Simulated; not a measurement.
# Co2P4, r2SCAN: a self-consistent calculation at fixed positions

Program: an electronic-structure code (development build), plane waves with its own PAW datasets. The cell is a known structure type with other elements put in, at an estimated volume. It was generated, and needn't be a real material.

## Input

Lengths are in Å, energies in eV and positions fractional. Keys for the starting density, mixing and convergence are left out.

```yaml
crystal:
  lattice:
    - [4.98356345, 0.0, 0.0]
    - [0.0, 5.62643167, 0.0]
    - [0.0, 0.0, 2.70997361]
  atoms:
    - { symbol: Co, position: [0.0, 0.0, 0.0] }
    - { symbol: Co, position: [0.5, 0.5, 0.5] }
    - { symbol: P, position: [0.176, 0.3625, 0.0] }
    - { symbol: P, position: [0.824, 0.6375, 0.0] }
    - { symbol: P, position: [0.676, 0.1375, 0.5] }
    - { symbol: P, position: [0.324, 0.8625, 0.5] }
kpoints:
  mp_grid: { grid: [4, 3, 7], shift: [0.0, 0.5, 0.5] }
magnetization:
  spin_polarized: false
scf:
  occupations: { method: fermi_dirac }
  lower_state_search: "off"
hamiltonian:
  pseudopotentials: { kind: paw }
  xc: r2scan
basis:
  ecutwfc: 500
```

## Result

- Free energy: -13302.3355 eV per cell, -2217.0559 eV per atom (its zero depends on the PAW datasets)
- Energy extrapolated to zero smearing: -13302.3111 eV per cell
- Valence electrons: 54
- k-points at the start of the run: 24
- Spin: not polarised

Electrons near each atom are the smooth valence density's integral over a sphere (radii in Å: Co 1.39, P 1.39). The spheres may overlap, only waves up to 11 Å⁻¹ are summed, and the values aren't ionic charges.

| Atom | Electrons |
|---|---|
| Co 1 | 17.68 |
| Co 2 | 17.68 |
| P 3 | 4.90 |
| P 4 | 4.90 |
| P 5 | 4.90 |
| P 6 | 4.90 |

Long-wave Fourier components of the smooth valence density, as the integral over the cell of the density times exp(-iG·r), in electrons:

| h k l | d, Å | Re | Im |
|---|---|---|---|
| 1 1 0 | 3.731 | 24.9 | 0.00 |
| 1 -1 0 | 3.731 | 24.9 | 0.00 |
| 0 2 0 | 2.813 | 23.6 | 0.00 |
| 2 0 0 | 2.492 | 20.2 | 0.00 |
| 1 2 0 | 2.450 | 3.38 | 0.00 |
| 1 -2 0 | 2.450 | -3.38 | 0.00 |
| 0 1 1 | 2.442 | 19.8 | 0.00 |
| 0 1 -1 | 2.442 | 19.8 | 0.00 |
| 1 0 1 | 2.381 | 23.7 | 0.00 |
| 1 0 -1 | 2.381 | 23.7 | 0.00 |
| 2 1 0 | 2.278 | -1.80 | 0.00 |
| 2 -1 0 | 2.278 | 1.80 | 0.00 |
| 1 1 1 | 2.192 | -1.63 | 0.00 |
| 1 1 -1 | 2.192 | -1.63 | 0.00 |

This state isn't known to be the ground state. Spin polarisation was switched off, and a magnetic state may lie much lower.
